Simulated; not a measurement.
# Ba4As2, a composed functional: a self-consistent calculation at fixed positions

Program: an electronic-structure code (development build), plane waves with its own PAW datasets. The cell matches entry 9008352 of the Crystallography Open Database, at 1.011 times its volume per atom.

## Input

Lengths are in Å, energies in eV and positions fractional. Keys for the starting density, mixing and convergence are left out.

```yaml
crystal:
  lattice:
    - [0.0, 5.148719, 0.0]
    - [5.148719, 0.0, 0.0]
    - [2.574359, 2.574359, -8.711673]
  atoms:
    - { symbol: Ba, position: [0.5, 0.0, 0.0] }
    - { symbol: Ba, position: [0.0, 0.5, 0.0] }
    - { symbol: Ba, position: [0.325, 0.325, 0.35] }
    - { symbol: Ba, position: [0.675, 0.675, 0.65] }
    - { symbol: As, position: [0.136, 0.136, 0.728] }
    - { symbol: As, position: [0.864, 0.864, 0.272] }
kpoints:
  mp_grid: { grid: [3, 3, 1], shift: [0, 0, 0] }
magnetization:
  spin_polarized: false
scf:
  occupations: { method: fermi_dirac }
hamiltonian:
  pseudopotentials: { kind: paw }
  xc:
    exchange: pbe
    correlation: pbe
    exx: { coeff: 0.142, omega: 0.116 }
basis:
  ecutwfc: 420
```

## Result

The hybrid ran on the mesh above. Its free energy and density were then corrected to a 4×4×2 mesh, by adding the change that a PBE run showed between the two meshes.

- Free energy: -33527.9546 eV per cell, -5587.9924 eV per atom (its zero depends on the PAW datasets)
- Valence electrons: 70
- k-points at the start of the run: 4
- Spin: not polarised

Electrons near each atom are the smooth valence density's integral over a sphere (radii in Å: Ba 1.40, As 1.40). The spheres may overlap, only waves up to 11 Å⁻¹ are summed, and the values aren't ionic charges.

| Atom | Electrons |
|---|---|
| Ba 1 | 7.40 |
| Ba 2 | 7.40 |
| Ba 3 | 7.34 |
| Ba 4 | 7.34 |
| As 5 | 13.97 |
| As 6 | 13.97 |

Long-wave Fourier components of the smooth valence density, as its integral over the cell times exp(-iG·r), in electrons:

| h k l | d, Å | Re | Im |
|---|---|---|---|
| 0 0 1 | 8.712 | 3.20 | 0.00 |
| 0 1 1 | 4.938 | 11.2 | 0.00 |
| 1 0 1 | 4.938 | 11.2 | 0.00 |
| 0 1 0 | 4.938 | 11.2 | 0.00 |
| 1 0 0 | 4.938 | 11.2 | 0.00 |
| 0 0 2 | 4.356 | -15.9 | 0.00 |
| 0 1 2 | 3.853 | -10.0 | 0.00 |
| 0 1 -1 | 3.853 | -10.1 | 0.00 |
| 1 0 2 | 3.853 | -10.0 | 0.00 |
| 1 0 -1 | 3.853 | -10.1 | 0.00 |
| 1 1 1 | 3.641 | 23.0 | 0.00 |
| 1 -1 0 | 3.641 | 23.0 | 0.00 |
| 1 -1 1 | 3.359 | -15.9 | 0.00 |
| 1 -1 -1 | 3.359 | -15.9 | 0.00 |

This state isn't known to be the ground state.
